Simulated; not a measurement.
# CuCl2Ca2O2, a composed functional +U: a self-consistent calculation at fixed positions

Program: an electronic-structure code (development build), plane waves with its own PAW datasets. The cell is a slab in vacuum. It was generated, and needn't be a real material.

## Input

Lengths are in Å, energies in eV and positions fractional. Keys for the starting density, mixing and convergence are left out.

```yaml
crystal:
  lattice:
    - [8.138027, 0.0, 0.0]
    - [0.936263, -3.813142, 0.0]
    - [0.0, 0.0, 20.16041354]
  atoms:
    - { symbol: Cu, position: [0.018085, 0.483777, 0.42161834] }
    - { symbol: Cl, position: [0.470198, 0.23011, 0.57838167] }
    - { symbol: Cl, position: [0.672995, 0.713504, 0.4570549] }
    - { symbol: Ca, position: [0.875291, 0.085849, 0.54110601] }
    - { symbol: Ca, position: [0.25418, 0.893633, 0.5001886] }
    - { symbol: O, position: [0.989954, 0.018835, 0.4312805] }
    - { symbol: O, position: [0.083424, 0.462163, 0.52362695] }
kpoints:
  mp_grid: { grid: [3, 5, 1], shift: [0.5, 0.0, 0.0] }
magnetization:
  spin_polarized: true
scf:
  occupations: { method: fermi_dirac, width: 0.0211 }
hamiltonian:
  pseudopotentials: { kind: paw }
  xc: { exchange: { pbe: 0.63, rpbe: 0.37 }, correlation: pbe }
  hubbard:
    projectors: all-electron-ortho-atomic
    sites: [{ species: Cu, l: d, u: 7.49, j: 0.78 }]
efield:
  axis: 3
  dipole_correction: true
  amplitude: 0.184
basis:
  ecutwfc: 420
```

## Result

- Free energy: -13566.5489 eV per cell, -1938.0784 eV per atom (its zero depends on the PAW datasets)
- Energy extrapolated to zero smearing: -13566.5485 eV per cell
- Valence electrons: 65
- k-points at the start of the run: 8
- Spin: collinear
- Total spin moment of the cell: about 1.0 μB

Electrons near each atom are the smooth valence density's integral over a sphere (radii in Å: Cu 1.40, Cl 1.28, Ca 1.40, O 0.95). The spheres may overlap, only waves up to 11 Å⁻¹ are summed, and the values aren't ionic charges. The spin moments are the program's own, from other spheres that don't overlap.

| Atom | Electrons | Spin moment, μB |
|---|---|---|
| Cu 1 | 18.50 | 0.41 |
| Cl 2 | 6.18 | 0.03 |
| Cl 3 | 6.17 | 0.04 |
| Ca 4 | 8.34 | 0.00 |
| Ca 5 | 8.39 | 0.00 |
| O 6 | 5.57 | 0.16 |
| O 7 | 5.55 | 0.26 |

Eigenvalues of the Hubbard occupation matrices (spin up; spin down):

- Cu 1 3d: 0.98 1.00 1.00 1.00 1.00; 0.59 0.99 0.99 1.00 1.00

Long-wave Fourier components of the smooth valence density, as its integral over the cell times exp(-iG·r), in electrons:

| h k l | d, Å | Re | Im |
|---|---|---|---|
| 0 0 1 | 20.160 | -60.0 | -6.67 |
| 0 0 2 | 10.080 | 46.4 | 11.5 |
| 1 0 0 | 7.903 | 25.3 | -2.66 |
| 1 0 1 | 7.358 | -22.9 | -8.24 |
| 1 0 -1 | 7.358 | -23.6 | 13.6 |
| 0 0 3 | 6.720 | -27.9 | -13.2 |
| 1 0 2 | 6.220 | 16.7 | 15.6 |
| 1 0 -2 | 6.220 | 18.0 | -21.1 |
| 1 0 3 | 5.120 | -8.27 | -17.1 |
| 1 0 -3 | 5.120 | -9.79 | 23.1 |
| 0 0 4 | 5.040 | 9.40 | 11.2 |
| 1 0 4 | 4.250 | -0.70 | 12.4 |
| 1 0 -4 | 4.250 | 0.94 | -19.4 |
| 0 0 5 | 4.032 | 5.25 | -5.85 |

This state isn't known to be the ground state.
